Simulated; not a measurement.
# Sn2P2, PBE: a self-consistent calculation at fixed positions

Program: an electronic-structure code (development build), plane waves with its own PAW datasets. The cell is strained, with displaced atoms. It was generated, and needn't be a real material.

## Input

Lengths are in Å, energies in eV and positions fractional. Keys for the starting density, mixing and convergence are left out.

```yaml
crystal:
  lattice:
    - [-1.964801, 1.958021, 3.012731]
    - [3.971581, 0.004025, 0.024384]
    - [1.972851, 5.903547, -3.0265]
  atoms:
    - { symbol: Sn, position: [0.992678, 0.002082, 0.011706] }
    - { symbol: Sn, position: [0.475118, 0.987121, 0.505872] }
    - { symbol: P, position: [0.129302, 0.417618, 0.284562] }
    - { symbol: P, position: [0.634074, 0.425387, 0.783603] }
kpoints:
  mp_grid: { grid: [5, 5, 3], shift: [0.5, 0.0, 0.5] }
magnetization:
  spin_polarized: false
scf:
  occupations: { method: gaussian, width: 0.1332 }
  lower_state_search: "off"
hamiltonian:
  pseudopotentials: { kind: paw }
  xc: pbe
basis:
  ecutwfc: 420
```

## Result

- Free energy: -13559.8055 eV per cell, -3389.9514 eV per atom (its zero depends on the PAW datasets)
- Energy extrapolated to zero smearing: -13559.8003 eV per cell
- Valence electrons: 38
- k-points at the start of the run: 38
- Spin: not polarised

Electrons near each atom are the smooth valence density's integral over a sphere (radii in Å: Sn 1.40, P 1.39). The spheres may overlap, only waves up to 11 Å⁻¹ are summed, and the values aren't ionic charges.

| Atom | Electrons |
|---|---|
| Sn 1 | 12.14 |
| Sn 2 | 12.13 |
| P 3 | 4.39 |
| P 4 | 4.36 |

Long-wave Fourier components of the smooth valence density, as its integral over the cell times exp(-iG·r), in electrons:

| h k l | d, Å | Re | Im |
|---|---|---|---|
| 0 0 1 | 6.605 | -0.05 | -0.43 |
| 1 0 0 | 3.586 | 0.16 | -0.97 |
| 0 1 1 | 3.413 | -0.12 | -1.19 |
| 1 -1 0 | 3.388 | 0.05 | -0.13 |
| 0 1 0 | 3.340 | 13.8 | -1.49 |
| 0 0 2 | 3.303 | 13.5 | -0.13 |
| 1 -1 -1 | 3.302 | 13.5 | 0.20 |
| 1 0 1 | 3.292 | 13.7 | -1.35 |
| 1 0 -1 | 3.028 | 18.2 | 5.55 |
| 0 1 2 | 2.797 | 18.1 | -0.96 |
| 1 -1 1 | 2.791 | 18.2 | 0.29 |
| 0 1 -1 | 2.679 | 0.09 | -0.37 |
| 1 -1 -2 | 2.653 | -0.08 | 0.40 |
| 1 0 2 | 2.559 | -0.03 | -1.29 |

This state isn't known to be the ground state.
